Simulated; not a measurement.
# O8Sr2Fe2P2, PBE: a self-consistent calculation at fixed positions

Program: an electronic-structure code (development build), plane waves with its own PAW datasets. The cell is a slab in vacuum. It was generated, and needn't be a real material.

## Input

Lengths are in Å, energies in eV and positions fractional. Keys for the starting density, mixing and convergence are left out.

```yaml
crystal:
  lattice:
    - [5.495204, 0.0, 0.0]
    - [-0.388663, 6.597248, 0.0]
    - [0.0, 0.0, 20.66540834]
  atoms:
    - { symbol: O, position: [0.409534, 0.747374, 0.43840216] }
    - { symbol: O, position: [0.972407, 0.249778, 0.5646183] }
    - { symbol: O, position: [0.301896, 0.231141, 0.42181376] }
    - { symbol: O, position: [0.044544, 0.760917, 0.58100534] }
    - { symbol: Sr, position: [0.631036, 0.741281, 0.5801666] }
    - { symbol: Sr, position: [0.75414, 0.250775, 0.4221366] }
    - { symbol: Fe, position: [0.182289, 0.998443, 0.49967091] }
    - { symbol: Fe, position: [0.179396, 0.495927, 0.49966259] }
    - { symbol: P, position: [0.695766, 0.748011, 0.41131537] }
    - { symbol: P, position: [0.661604, 0.248955, 0.58868463] }
    - { symbol: O, position: [0.844722, 0.953941, 0.43782969] }
    - { symbol: O, position: [0.51945, 0.461259, 0.55905333] }
    - { symbol: O, position: [0.514519, 0.056294, 0.55845423] }
    - { symbol: O, position: [0.841527, 0.542909, 0.43911359] }
kpoints:
  mp_grid: { grid: [4, 3, 1], shift: [0.0, 0.5, 0.0] }
magnetization:
  spin_polarized: false
scf:
  occupations: { method: fermi_dirac }
  lower_state_search: "off"
hamiltonian:
  pseudopotentials: { kind: paw }
  xc: pbe
efield:
  axis: 3
  dipole_correction: true
  amplitude: 0.238
basis:
  ecutwfc: 420
```

## Result

- Free energy: -22094.5352 eV per cell, -1578.1811 eV per atom (its zero depends on the PAW datasets)
- Energy extrapolated to zero smearing: -22094.2802 eV per cell
- Valence electrons: 110
- k-points at the start of the run: 7
- Spin: not polarised

Electrons near each atom are the smooth valence density's integral over a sphere (radii in Å: O 0.95, Sr 1.40, Fe 1.40, P 1.39). The spheres may overlap, only waves up to 11 Å⁻¹ are summed, and the values aren't ionic charges.

| Atom | Electrons |
|---|---|
| O 1 | 5.64 |
| O 2 | 5.54 |
| O 3 | 5.41 |
| O 4 | 5.42 |
| Sr 5 | 8.48 |
| Sr 6 | 8.48 |
| Fe 7 | 14.90 |
| Fe 8 | 14.87 |
| P 9 | 6.51 |
| P 10 | 6.22 |
| O 11 | 5.82 |
| O 12 | 5.78 |
| O 13 | 5.81 |
| O 14 | 5.79 |

Long-wave Fourier components of the smooth valence density, as its integral over the cell times exp(-iG·r), in electrons:

| h k l | d, Å | Re | Im |
|---|---|---|---|
| 0 0 1 | 20.665 | -101 | 0.00 |
| 0 0 2 | 10.333 | 76.6 | 0.08 |
| 0 0 3 | 6.888 | -44.7 | -0.29 |
| 0 1 0 | 6.597 | 0.26 | -0.40 |
| 0 1 1 | 6.285 | -2.28 | 0.12 |
| 0 1 -1 | 6.285 | 1.88 | 0.83 |
| 0 1 2 | 5.561 | 3.41 | -0.04 |
| 0 1 -2 | 5.561 | -3.31 | -1.25 |
| 1 0 0 | 5.486 | 3.59 | -5.07 |
| 1 0 1 | 5.302 | -3.61 | 5.73 |
| 1 0 -1 | 5.302 | -5.13 | 9.05 |
| 0 0 4 | 5.166 | 14.1 | 0.60 |
| 1 0 2 | 4.845 | 4.96 | -10.3 |
| 1 0 -2 | 4.845 | 7.77 | -16.5 |

This state isn't known to be the ground state.
